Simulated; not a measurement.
# Zn2SnCuF4, PBE: a self-consistent calculation at fixed positions

Program: an electronic-structure code (development build), plane waves with its own PAW datasets. The cell is a known structure type with other elements put in, at an estimated volume. It was generated, and needn't be a real material.

## Input

Lengths are in Å, energies in eV and positions fractional. Keys for the starting density, mixing and convergence are left out.

```yaml
crystal:
  lattice:
    - [0.0, 4.858722, 0.0]
    - [4.858722, 0.0, 0.0]
    - [2.429361, 2.429361, -4.796251]
  atoms:
    - { symbol: Zn, position: [0.75, 0.25, 0.5] }
    - { symbol: Zn, position: [0.25, 0.75, 0.5] }
    - { symbol: Sn, position: [0.0, 0.0, 0.0] }
    - { symbol: Cu, position: [0.5, 0.5, 0.0] }
    - { symbol: F, position: [0.62745, 0.62745, 0.25288] }
    - { symbol: F, position: [0.37255, 0.88033, 0.74712] }
    - { symbol: F, position: [0.11967, 0.11967, 0.25288] }
    - { symbol: F, position: [0.88033, 0.37255, 0.74712] }
kpoints:
  mp_grid: { grid: [4, 4, 4], shift: [0.0, 0.0, 0.0] }
magnetization:
  spin_polarized: false
scf:
  occupations: { method: fermi_dirac }
  lower_state_search: "off"
hamiltonian:
  pseudopotentials: { kind: paw }
  xc: pbe
basis:
  ecutwfc: 420
```

## Result

- Free energy: -22515.9375 eV per cell, -2814.4922 eV per atom (its zero depends on the PAW datasets)
- Energy extrapolated to zero smearing: -22515.9040 eV per cell
- Valence electrons: 85
- k-points at the start of the run: 13
- Spin: not polarised

Electrons near each atom are the smooth valence density's integral over a sphere (radii in Å: Zn 1.40, Sn 1.40, Cu 1.40, F 0.96). The spheres may overlap, only waves up to 11 Å⁻¹ are summed, and the values aren't ionic charges.

| Atom | Electrons |
|---|---|
| Zn 1 | 11.24 |
| Zn 2 | 11.24 |
| Sn 3 | 12.43 |
| Cu 4 | 18.36 |
| F 5 | 6.75 |
| F 6 | 6.75 |
| F 7 | 6.75 |
| F 8 | 6.75 |

Long-wave Fourier components of the smooth valence density, as its integral over the cell times exp(-iG·r), in electrons:

| h k l | d, Å | Re | Im |
|---|---|---|---|
| 0 0 1 | 4.796 | 7.03 | 0.00 |
| 0 1 0 | 4.334 | -5.76 | 0.00 |
| 0 1 1 | 4.334 | -5.76 | 0.00 |
| 1 0 0 | 4.334 | -5.76 | 0.00 |
| 1 0 1 | 4.334 | -5.76 | 0.00 |
| 1 1 1 | 3.436 | 6.46 | 0.00 |
| 1 -1 0 | 3.436 | 6.46 | 0.00 |
| 1 1 0 | 2.793 | 37.9 | -20.7 |
| 1 1 2 | 2.793 | 37.9 | 20.7 |
| 1 -1 1 | 2.793 | 37.9 | -20.7 |
| 1 -1 -1 | 2.793 | 37.9 | 20.7 |
| 0 1 2 | 2.671 | -6.83 | 0.00 |
| 0 1 -1 | 2.671 | -6.83 | 0.00 |
| 1 0 2 | 2.671 | -6.83 | 0.00 |

This state isn't known to be the ground state.
